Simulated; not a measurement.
# CrCo, PBEsol with spin-orbit coupling: a self-consistent calculation at fixed positions

Program: an electronic-structure code (development build), plane waves with its own PAW datasets. The cell is a known structure type with other elements put in, at an estimated volume, with no exact symmetry. It was generated, and needn't be a real material.

## Input

Lengths are in Å, energies in eV and positions fractional. Keys for the starting density, mixing and convergence are left out.

```yaml
crystal:
  lattice:
    - [2.84322105, -0.07423343, -0.08351631]
    - [0.03126238, 2.94096906, 0.00053823]
    - [-0.00114159, 0.05405257, 2.9261859]
  atoms:
    - { symbol: Cr, position: [0.986288465, 0.008352061, 0.999185348], spin: 2.25, spin_axis: [-0.87626, -0.45256, -0.16542] }
    - { symbol: Co, position: [0.454839237, 0.511154221, 0.503940578], spin: 2.25, spin_axis: [0.69314, 0.02605, -0.72033] }
kpoints:
  mp_grid: { grid: [6, 6, 6], shift: [0.0, 0.0, 0.0] }
magnetization:
  noncollinear: true
  spin_orbit: true
scf:
  occupations: { method: fermi_dirac }
hamiltonian:
  pseudopotentials: { kind: paw_fr }
  xc: pbesol
basis:
  ecutwfc: 420
```

## Result

The moments were held by a constraint that the input above leaves out: spin_locking {"lock_directions": true}.

- Free energy: -8441.7316 eV per cell, -4220.8658 eV per atom (its zero depends on the PAW datasets)
- Energy extrapolated to zero smearing: -8441.6556 eV per cell
- Valence electrons: 31
- k-points at the start of the run: 216
- Spin: spinor wavefunctions
- Total spin moment of the cell: about (-0.8, -0.7, -1.0) μB

Electrons near each atom are the smooth valence density's integral over a sphere (radii in Å: Cr 1.40, Co 1.39). The spheres may overlap, only waves up to 11 Å⁻¹ are summed, and the values aren't ionic charges. The spin moments are the program's own, under a smooth weight round each atom that overlaps its neighbours', so an atom can show some of a neighbour's spin and they needn't add up to the total.

| Atom | Electrons | Spin moment (x, y, z), μB |
|---|---|---|
| Cr 1 | 13.62 | -1.29, -0.67, -0.25 |
| Co 2 | 16.89 | 0.59, 0.00, -0.69 |

Long-wave Fourier components of the smooth valence density, as its integral over the cell times exp(-iG·r), in electrons:

| h k l | d, Å | Re | Im |
|---|---|---|---|
| 0 1 0 | 2.940 | -3.20 | 0.39 |
| 0 0 1 | 2.925 | -3.22 | 0.36 |
| 1 0 0 | 2.844 | -2.76 | -2.67 |
| 0 1 1 | 2.093 | 16.7 | -1.26 |
| 1 0 -1 | 2.070 | 16.1 | 3.52 |
| 1 -1 0 | 2.059 | 15.8 | 4.31 |
| 0 1 -1 | 2.055 | 16.4 | -0.83 |
| 1 1 0 | 2.029 | 16.0 | 2.27 |
| 1 0 1 | 2.009 | 15.8 | 3.04 |
| 1 -1 -1 | 1.712 | -2.22 | -2.30 |
| 1 1 -1 | 1.674 | -2.50 | -1.73 |
| 1 1 1 | 1.660 | -2.57 | -1.28 |
| 1 -1 1 | 1.657 | -2.34 | -1.81 |
| 0 2 0 | 1.470 | 11.1 | -1.41 |
